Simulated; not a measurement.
# CHf2, PBE with spin-orbit coupling: a self-consistent calculation at fixed positions

Program: an electronic-structure code (development build), plane waves with its own PAW datasets. The cell is a known structure type with other elements put in, at an estimated volume. It was generated, and needn't be a real material.

## Input

Lengths are in Å, energies in eV and positions fractional. Keys for the starting density, mixing and convergence are left out.

```yaml
crystal:
  lattice:
    - [1.661807, 2.87833, 0.0]
    - [-1.661807, 2.87833, 0.0]
    - [0.0, -1.918887, 5.490393]
  atoms:
    - { symbol: C, position: [0.0, 0.0, 0.0] }
    - { symbol: Hf, position: [0.25793, 0.25793, 0.77379] }
    - { symbol: Hf, position: [0.74207, 0.74207, 0.22621] }
kpoints:
  mp_grid: { grid: [6, 6, 4], shift: [0.0, 0.0, 0.5] }
magnetization:
  noncollinear: true
  spin_orbit: true
scf:
  occupations: { method: fermi_dirac }
hamiltonian:
  pseudopotentials: { kind: paw_fr }
  xc: pbe
basis:
  ecutwfc: 420
```

## Result

- Free energy: -31732.8043 eV per cell, -10577.6014 eV per atom (its zero depends on the PAW datasets)
- Energy extrapolated to zero smearing: -31732.7737 eV per cell
- Valence electrons: 56
- k-points at the start of the run: 42
- Spin: spinor wavefunctions, with every site's spin moment under 0.01 μB

Electrons near each atom are the smooth valence density's integral over a sphere (radii in Å: C 1.06, Hf 1.40). The spheres may overlap, only waves up to 11 Å⁻¹ are summed, and the values aren't ionic charges.

| Atom | Electrons |
|---|---|
| C 1 | 3.96 |
| Hf 2 | 24.07 |
| Hf 3 | 24.07 |

Long-wave Fourier components of the smooth valence density, as its integral over the cell times exp(-iG·r), in electrons:

| h k l | d, Å | Re | Im |
|---|---|---|---|
| 0 0 1 | 5.490 | 10.2 | 0.00 |
| 0 1 0 | 2.835 | 0.56 | 0.00 |
| 1 0 0 | 2.835 | 0.56 | 0.00 |
| 1 1 -1 | 2.835 | 0.56 | 0.00 |
| 0 0 2 | 2.745 | -28.9 | 0.00 |
| 0 1 -1 | 2.717 | -30.0 | 0.00 |
| 1 1 0 | 2.717 | -30.0 | 0.00 |
| 1 0 -1 | 2.717 | -30.0 | 0.00 |
| 0 1 1 | 2.359 | 30.0 | 0.00 |
| 1 0 1 | 2.359 | 30.0 | 0.00 |
| 1 1 -2 | 2.359 | 30.0 | 0.00 |
| 0 1 -2 | 2.167 | -5.18 | 0.00 |
| 1 0 -2 | 2.167 | -5.18 | 0.00 |
| 1 1 1 | 2.167 | -5.18 | 0.00 |

This state isn't known to be the ground state.
